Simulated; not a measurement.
# Pb2NiTeO6, r2SCAN: a self-consistent calculation at fixed positions

Program: an electronic-structure code (development build), plane waves with its own PAW datasets. The cell is a known structure type with other elements put in, at an estimated volume. It was generated, and needn't be a real material.

## Input

Lengths are in Å, energies in eV and positions fractional. Keys for the starting density, mixing and convergence are left out.

```yaml
crystal:
  lattice:
    - [-2.8222087, 2.8222087, 3.99000658]
    - [2.8222087, -2.8222087, 3.99000658]
    - [2.8222087, 2.8222087, -3.99000658]
  atoms:
    - { symbol: Pb, position: [0.25, 0.75, 0.5] }
    - { symbol: Pb, position: [0.75, 0.25, 0.5] }
    - { symbol: Ni, position: [0.0, 0.0, 0.0] }
    - { symbol: Te, position: [0.5, 0.5, 0.0] }
    - { symbol: O, position: [0.26145, 0.26145, 0.5229] }
    - { symbol: O, position: [0.26145, 0.73855, 0.0] }
    - { symbol: O, position: [0.73855, 0.73855, 0.4771] }
    - { symbol: O, position: [0.73855, 0.26145, 0.0] }
    - { symbol: O, position: [0.2596, 0.2596, 0.0] }
    - { symbol: O, position: [0.7404, 0.7404, 0.0] }
kpoints:
  mp_grid: { grid: [4, 4, 5], shift: [0.5, 0.5, 0.5] }
magnetization:
  spin_polarized: false
scf:
  occupations: { method: fermi_dirac }
  lower_state_search: "off"
hamiltonian:
  pseudopotentials: { kind: paw }
  xc: r2scan
basis:
  ecutwfc: 500
```

## Result

- Free energy: -40088.1959 eV per cell, -4008.8196 eV per atom (its zero depends on the PAW datasets)
- Energy extrapolated to zero smearing: -40088.1407 eV per cell
- Valence electrons: 98
- k-points at the start of the run: 26
- Spin: not polarised

Electrons near each atom are the smooth valence density's integral over a sphere (radii in Å: Pb 1.40, Ni 1.38, Te 1.40, O 0.95). The spheres may overlap, only waves up to 11 Å⁻¹ are summed, and the values aren't ionic charges.

| Atom | Electrons |
|---|---|
| Pb 1 | 11.73 |
| Pb 2 | 11.73 |
| Ni 3 | 17.49 |
| Te 4 | 15.45 |
| O 5 | 5.76 |
| O 6 | 5.77 |
| O 7 | 5.76 |
| O 8 | 5.77 |
| O 9 | 5.76 |
| O 10 | 5.76 |

Long-wave Fourier components of the smooth valence density, as the integral over the cell of the density times exp(-iG·r), in electrons:

| h k l | d, Å | Re | Im |
|---|---|---|---|
| 0 1 0 | 4.608 | 1.38 | 0.00 |
| 0 1 -1 | 4.608 | 1.38 | 0.00 |
| 1 0 0 | 4.608 | 1.38 | 0.00 |
| 1 0 -1 | 4.608 | 1.38 | 0.00 |
| 0 0 1 | 3.991 | 17.8 | 0.00 |
| 1 -1 0 | 3.991 | 17.8 | 0.00 |
| 1 1 -1 | 3.990 | 17.7 | 0.00 |
| 1 -1 1 | 2.822 | 27.2 | 0.00 |
| 1 -1 -1 | 2.822 | 27.2 | 0.00 |
| 0 2 -1 | 2.822 | 27.1 | 0.00 |
| 1 1 0 | 2.822 | 27.1 | 0.00 |
| 1 1 -2 | 2.822 | 27.1 | 0.00 |
| 2 0 -1 | 2.822 | 27.1 | 0.00 |
| 1 -2 0 | 2.407 | 5.16 | 0.00 |

This state isn't known to be the ground state. Spin polarisation was switched off, and a magnetic state may lie much lower.
